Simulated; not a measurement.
# Er2Si4Au4, r2SCAN: a self-consistent calculation at fixed positions

Program: an electronic-structure code (development build), plane waves with its own PAW datasets. The cell is a known structure type with other elements put in, at an estimated volume. It was generated, and needn't be a real material.

## Input

Lengths are in Å, energies in eV and positions fractional. Keys for the starting density, mixing and convergence are left out.

```yaml
crystal:
  lattice:
    - [2.07501415, 6.22504146, -4.97098627]
    - [4.15002731, 0.0, 0.0]
    - [-2.07501415, 2.07501316, 4.97098627]
  atoms:
    - { symbol: Er, position: [0.0, 0.0, 0.0], spin: 3.0 }
    - { symbol: Er, position: [0.5, 0.0, 0.5], spin: 3.0 }
    - { symbol: Si, position: [0.305, 0.39, 0.085], spin: 0.0 }
    - { symbol: Si, position: [0.805, 0.39, 0.585], spin: 0.0 }
    - { symbol: Si, position: [0.195, 0.61, 0.415], spin: 0.0 }
    - { symbol: Si, position: [0.695, 0.61, 0.915], spin: 0.0 }
    - { symbol: Au, position: [0.125, 0.25, 0.625], spin: 0.0 }
    - { symbol: Au, position: [0.625, 0.25, 0.125], spin: 0.0 }
    - { symbol: Au, position: [0.375, 0.75, 0.875], spin: 0.0 }
    - { symbol: Au, position: [0.875, 0.75, 0.375], spin: 0.0 }
kpoints:
  mp_grid: { grid: [3, 5, 4], shift: [0.5, 0.0, 0.0] }
magnetization:
  spin_polarized: true
scf:
  occupations: { method: fermi_dirac, width: 0.0264 }
hamiltonian:
  pseudopotentials: { kind: paw }
  xc: r2scan
basis:
  ecutwfc: 500
```

## Result

- Free energy: -79414.8553 eV per cell, -7941.4855 eV per atom (its zero depends on the PAW datasets)
- Energy extrapolated to zero smearing: -79414.8505 eV per cell
- Valence electrons: 136
- k-points at the start of the run: 31
- Spin: collinear
- Total spin moment of the cell: about 5.7 μB

Electrons near each atom are the smooth valence density's integral over a sphere (radii in Å: Er 1.40, Si 1.40, Au 1.40). The spheres may overlap, only waves up to 11 Å⁻¹ are summed, and the values aren't ionic charges. The spin moments are the program's own, from other spheres that don't overlap.

| Atom | Electrons | Spin moment, μB |
|---|---|---|
| Er 1 | 19.83 | 2.85 |
| Er 2 | 19.83 | 2.85 |
| Si 3 | 3.87 | -0.01 |
| Si 4 | 3.87 | -0.01 |
| Si 5 | 3.87 | -0.01 |
| Si 6 | 3.87 | -0.01 |
| Au 7 | 18.21 | 0.00 |
| Au 8 | 18.21 | 0.00 |
| Au 9 | 18.21 | 0.00 |
| Au 10 | 18.21 | 0.00 |

Long-wave Fourier components of the smooth valence density, as the integral over the cell of the density times exp(-iG·r), in electrons:

| h k l | d, Å | Re | Im |
|---|---|---|---|
| 1 0 -1 | 4.971 | -24.3 | 0.00 |
| 2 0 0 | 3.830 | 27.3 | 0.00 |
| 0 1 0 | 3.830 | 27.3 | 0.00 |
| 1 1 -1 | 3.830 | 27.3 | 0.00 |
| 1 0 1 | 3.830 | 27.3 | 0.00 |
| 1 -1 1 | 2.934 | -13.7 | 0.00 |
| 2 1 0 | 2.934 | -13.7 | 0.00 |
| 3 0 -1 | 2.590 | 26.9 | 0.00 |
| 1 -1 -1 | 2.590 | 26.9 | 0.00 |
| 2 1 -2 | 2.590 | 26.9 | 0.00 |
| 0 0 2 | 2.590 | 26.9 | 0.00 |
| 2 -1 0 | 2.527 | 65.1 | 0.00 |
| 3 1 -1 | 2.527 | 65.2 | 0.00 |
| 0 1 -2 | 2.527 | 65.1 | 0.00 |

This state isn't known to be the ground state. An open f shell has many self-consistent states, and a run often ends in a higher one.
